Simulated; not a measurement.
# Pt2LaAl3Ag3SI, RPBE: a self-consistent calculation at fixed positions

Program: an electronic-structure code (development build), plane waves with its own PAW datasets. The cell is a stack of two films. It was generated, and needn't be a real material.

## Input

Lengths are in Å, energies in eV and positions fractional. Keys for the starting density, mixing and convergence are left out.

```yaml
crystal:
  lattice:
    - [4.491936, -0.001855, 0.002565]
    - [0.002117, -5.052265, 1.5e-05]
    - [0.005587, -2.9e-05, 9.83039]
  atoms:
    - { symbol: Pt, position: [0.814774, 0.51678, 0.391385] }
    - { symbol: Pt, position: [0.806961, 0.008151, 0.246063] }
    - { symbol: La, position: [0.804381, 0.543108, 0.095243] }
    - { symbol: Al, position: [0.312449, 0.01382, 0.080731] }
    - { symbol: Al, position: [0.323756, 0.280665, 0.319968] }
    - { symbol: Al, position: [0.313843, 0.780421, 0.320522] }
    - { symbol: Ag, position: [0.985255, 0.716934, 0.853923] }
    - { symbol: Ag, position: [0.979872, 0.225406, 0.598343] }
    - { symbol: Ag, position: [0.47878, 0.700919, 0.617159] }
    - { symbol: S, position: [0.966598, 0.682688, 0.62143] }
    - { symbol: I, position: [0.491417, 0.225245, 0.86117] }
kpoints:
  mp_grid: { grid: [4, 4, 2], shift: [0.0, 0.0, 0.5] }
magnetization:
  spin_polarized: false
scf:
  occupations: { method: fermi_dirac }
  lower_state_search: "off"
hamiltonian:
  pseudopotentials: { kind: paw }
  xc: rpbe
total_charge: 2
basis:
  ecutwfc: 420
```

## Result

- Free energy: -64204.1955 eV per cell, -5836.7450 eV per atom (its zero depends on the PAW datasets)
- Energy extrapolated to zero smearing: -64204.1143 eV per cell
- Valence electrons: 134
- k-points at the start of the run: 16
- Spin: not polarised

Electrons near each atom are the smooth valence density's integral over a sphere (radii in Å: Pt 1.40, La 1.40, Al 1.40, Ag 1.40, S 1.32, I 1.40). The spheres may overlap, only waves up to 11 Å⁻¹ are summed, and the values aren't ionic charges.

| Atom | Electrons |
|---|---|
| Pt 1 | 17.04 |
| Pt 2 | 17.02 |
| La 3 | 8.32 |
| Al 4 | 2.07 |
| Al 5 | 2.18 |
| Al 6 | 2.23 |
| Ag 7 | 18.08 |
| Ag 8 | 18.00 |
| Ag 9 | 18.23 |
| S 10 | 5.78 |
| I 11 | 15.06 |

Long-wave Fourier components of the smooth valence density, as its integral over the cell times exp(-iG·r), in electrons:

| h k l | d, Å | Re | Im |
|---|---|---|---|
| 0 0 1 | 9.830 | -15.6 | 13.9 |
| 0 1 0 | 5.052 | -10.8 | 8.38 |
| 0 0 2 | 4.915 | -9.92 | 1.50 |
| 0 1 1 | 4.494 | 4.73 | -6.26 |
| 0 1 -1 | 4.494 | 14.0 | 6.32 |
| 1 0 0 | 4.492 | 17.6 | 30.4 |
| 1 0 1 | 4.087 | 15.4 | -9.51 |
| 1 0 -1 | 4.084 | -25.6 | -0.27 |
| 0 1 2 | 3.523 | -14.4 | -9.76 |
| 0 1 -2 | 3.523 | -16.5 | 2.99 |
| 1 1 0 | 3.358 | -2.68 | -3.01 |
| 1 -1 0 | 3.356 | -1.14 | -6.07 |
| 1 0 2 | 3.318 | -6.45 | -3.95 |
| 1 0 -2 | 3.314 | 4.92 | -9.10 |

This state isn't known to be the ground state.
